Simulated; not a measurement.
# Pd2F8, a composed functional: a self-consistent calculation at fixed positions

Program: an electronic-structure code (development build), plane waves with its own PAW datasets. The cell is a known structure type with other elements put in, at an estimated volume. It was generated, and needn't be a real material.

## Input

Lengths are in Å, energies in eV and positions fractional. Keys for the starting density, mixing and convergence are left out.

```yaml
crystal:
  lattice:
    - [0.0, 4.692727, 2.88721]
    - [0.0, -4.692727, 2.88721]
    - [4.847399, 0.0, -2.88721]
  atoms:
    - { symbol: Pd, position: [0.0, 0.0, 0.0] }
    - { symbol: Pd, position: [0.75, 0.25, 0.5] }
    - { symbol: F, position: [0.2787, 0.0055, 0.3182] }
    - { symbol: F, position: [0.6873, 0.9605, 0.6818] }
    - { symbol: F, position: [0.7105, 0.9373, 0.1818] }
    - { symbol: F, position: [0.7555, 0.5287, 0.8182] }
    - { symbol: F, position: [0.7701, 0.4919, 0.326] }
    - { symbol: F, position: [0.1659, 0.4441, 0.674] }
    - { symbol: F, position: [0.1941, 0.4159, 0.174] }
    - { symbol: F, position: [0.2419, 0.0201, 0.826] }
kpoints:
  mp_grid: { grid: [3, 3, 2], shift: [0, 0, 0] }
magnetization:
  spin_polarized: false
scf:
  occupations: { method: fermi_dirac }
hamiltonian:
  pseudopotentials: { kind: paw }
  xc:
    exchange: pbe
    correlation: pbe
    exx: { coeff: 0.276, omega: 0.255 }
basis:
  ecutwfc: 420
```

## Result

The hybrid ran on the mesh above. Its free energy and density were then corrected to a 4×4×4 mesh, by adding the change that a PBE run showed between the two meshes.

- Free energy: -20404.5986 eV per cell, -2040.4599 eV per atom (its zero depends on the PAW datasets)
- Valence electrons: 92
- k-points at the start of the run: 8
- Spin: not polarised

Electrons near each atom are the smooth valence density's integral over a sphere (radii in Å: Pd 1.40, F 0.96). The spheres may overlap, only waves up to 11 Å⁻¹ are summed, and the values aren't ionic charges.

| Atom | Electrons |
|---|---|
| Pd 1 | 17.71 |
| Pd 2 | 17.71 |
| F 3 | 6.68 |
| F 4 | 6.68 |
| F 5 | 6.68 |
| F 6 | 6.68 |
| F 7 | 6.68 |
| F 8 | 6.68 |
| F 9 | 6.68 |
| F 10 | 6.68 |

Long-wave Fourier components of the smooth valence density, as its integral over the cell times exp(-iG·r), in electrons:

| h k l | d, Å | Re | Im |
|---|---|---|---|
| 0 1 0 | 4.386 | 14.4 | -15.6 |
| 0 1 -1 | 4.386 | 15.6 | 14.4 |
| 1 0 0 | 4.386 | 15.6 | 14.4 |
| 1 0 -1 | 4.386 | 14.4 | -15.6 |
| 1 -1 1 | 3.372 | 27.5 | 0.00 |
| 1 -1 -1 | 3.372 | 27.5 | 0.00 |
| 0 1 1 | 2.701 | 10.1 | 10.2 |
| 0 1 -2 | 2.701 | 10.2 | -10.1 |
| 1 0 1 | 2.701 | 10.2 | -10.1 |
| 1 0 -2 | 2.701 | 10.1 | 10.2 |
| 1 -2 0 | 2.646 | 9.62 | -9.71 |
| 1 -2 1 | 2.646 | 9.71 | 9.62 |
| 2 -1 0 | 2.646 | 9.71 | -9.62 |
| 2 -1 -1 | 2.646 | 9.62 | 9.71 |

This state isn't known to be the ground state.
